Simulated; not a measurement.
# AuB, a composed functional: a self-consistent calculation at fixed positions

Program: an electronic-structure code (development build), plane waves with its own PAW datasets. The cell is a known structure type with other elements put in, at an estimated volume. It was generated, and needn't be a real material.

## Input

Lengths are in Å, energies in eV and positions fractional. Keys for the starting density, mixing and convergence are left out.

```yaml
crystal:
  lattice:
    - [2.965901, 0.0, 0.0]
    - [0.0, 2.965901, 0.0]
    - [0.0, 0.0, 2.965901]
  atoms:
    - { symbol: Au, position: [0.0, 0.0, 0.0] }
    - { symbol: B, position: [0.5, 0.5, 0.5] }
kpoints:
  mp_grid: { grid: [6, 6, 6], shift: [0.0, 0.0, 0.0] }
magnetization:
  spin_polarized: false
scf:
  occupations: { method: fermi_dirac, width: 0.0115 }
  lower_state_search: "off"
hamiltonian:
  pseudopotentials: { kind: paw }
  xc: { exchange: pbe, correlation: lda }
basis:
  ecutwfc: 420
```

## Result

- Free energy: -13398.9093 eV per cell, -6699.4546 eV per atom (its zero depends on the PAW datasets)
- Energy extrapolated to zero smearing: -13398.9083 eV per cell
- Valence electrons: 22
- k-points at the start of the run: 20
- Spin: not polarised

Electrons near each atom are the smooth valence density's integral over a sphere (radii in Å: Au 1.40, B 1.15). The spheres may overlap, only waves up to 11 Å⁻¹ are summed, and the values aren't ionic charges.

| Atom | Electrons |
|---|---|
| Au 1 | 17.92 |
| B 2 | 2.37 |

Long-wave Fourier components of the smooth valence density, as its integral over the cell times exp(-iG·r), in electrons:

| h k l | d, Å | Re | Im |
|---|---|---|---|
| 0 0 1 | 2.966 | 10.3 | 0.00 |
| 0 1 0 | 2.966 | 10.3 | 0.00 |
| 1 0 0 | 2.966 | 10.3 | 0.00 |
| 0 1 1 | 2.097 | 8.13 | 0.00 |
| 0 1 -1 | 2.097 | 8.13 | 0.00 |
| 1 0 1 | 2.097 | 8.13 | 0.00 |
| 1 0 -1 | 2.097 | 8.13 | 0.00 |
| 1 1 0 | 2.097 | 8.13 | 0.00 |
| 1 -1 0 | 2.097 | 8.13 | 0.00 |
| 1 1 1 | 1.712 | 5.07 | 0.00 |
| 1 1 -1 | 1.712 | 5.07 | 0.00 |
| 1 -1 1 | 1.712 | 5.07 | 0.00 |
| 1 -1 -1 | 1.712 | 5.07 | 0.00 |
| 0 0 2 | 1.483 | 3.69 | 0.00 |

This state isn't known to be the ground state.
